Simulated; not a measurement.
# Au5Ca, r2SCAN: a self-consistent calculation at fixed positions

Program: an electronic-structure code (development build), plane waves with its own PAW datasets. The cell is strained, with displaced atoms. It was generated, and needn't be a real material.

## Input

Lengths are in Å, energies in eV and positions fractional. Keys for the starting density, mixing and convergence are left out.

```yaml
crystal:
  lattice:
    - [-0.079219, 4.004016, 3.954972]
    - [3.944901, -0.028864, 3.904616]
    - [3.897374, 3.906134, 0.018663]
  atoms:
    - { symbol: Au, position: [0.250797, 0.2384, 0.248202] }
    - { symbol: Ca, position: [0.974895, 0.013928, 0.013709] }
    - { symbol: Au, position: [0.652552, 0.604958, 0.611298] }
    - { symbol: Au, position: [0.118631, 0.648349, 0.629489] }
    - { symbol: Au, position: [0.63427, 0.61477, 0.126395] }
    - { symbol: Au, position: [0.649915, 0.098652, 0.622079] }
kpoints:
  mp_grid: { grid: [4, 4, 4], shift: [0.5, 0.5, 0.0] }
magnetization:
  spin_polarized: false
scf:
  occupations: { method: gaussian, width: 0.0879 }
  lower_state_search: "off"
hamiltonian:
  pseudopotentials: { kind: paw }
  xc: r2scan
basis:
  ecutwfc: 500
```

## Result

- Free energy: -67641.6205 eV per cell, -11273.6034 eV per atom (its zero depends on the PAW datasets)
- Energy extrapolated to zero smearing: -67641.6188 eV per cell
- Valence electrons: 105
- k-points at the start of the run: 32
- Spin: not polarised

Electrons near each atom are the smooth valence density's integral over a sphere (radii in Å: Au 1.40, Ca 1.40). The spheres may overlap, only waves up to 11 Å⁻¹ are summed, and the values aren't ionic charges.

| Atom | Electrons |
|---|---|
| Au 1 | 17.68 |
| Ca 2 | 8.36 |
| Au 3 | 17.90 |
| Au 4 | 17.90 |
| Au 5 | 17.91 |
| Au 6 | 17.93 |

Long-wave Fourier components of the smooth valence density, as its integral over the cell times exp(-iG·r), in electrons:

| h k l | d, Å | Re | Im |
|---|---|---|---|
| 1 0 0 | 4.648 | -9.56 | 11.8 |
| 0 1 0 | 4.570 | -11.8 | 6.90 |
| 1 1 1 | 4.527 | -16.9 | -4.72 |
| 0 0 1 | 4.498 | -14.9 | 4.64 |
| 1 0 1 | 3.967 | -9.99 | 0.57 |
| 0 1 1 | 3.959 | -10.5 | -2.12 |
| 1 1 0 | 3.920 | -6.69 | -0.54 |
| 1 -1 0 | 2.848 | 16.5 | -2.78 |
| 2 1 1 | 2.813 | 16.2 | 2.00 |
| 1 0 -1 | 2.796 | 15.5 | -3.85 |
| 1 2 1 | 2.775 | 15.8 | -5.12 |
| 0 1 -1 | 2.765 | 16.1 | -2.58 |
| 1 1 2 | 2.759 | 15.8 | -2.03 |
| 2 0 1 | 2.424 | 19.7 | 20.8 |

This state isn't known to be the ground state.
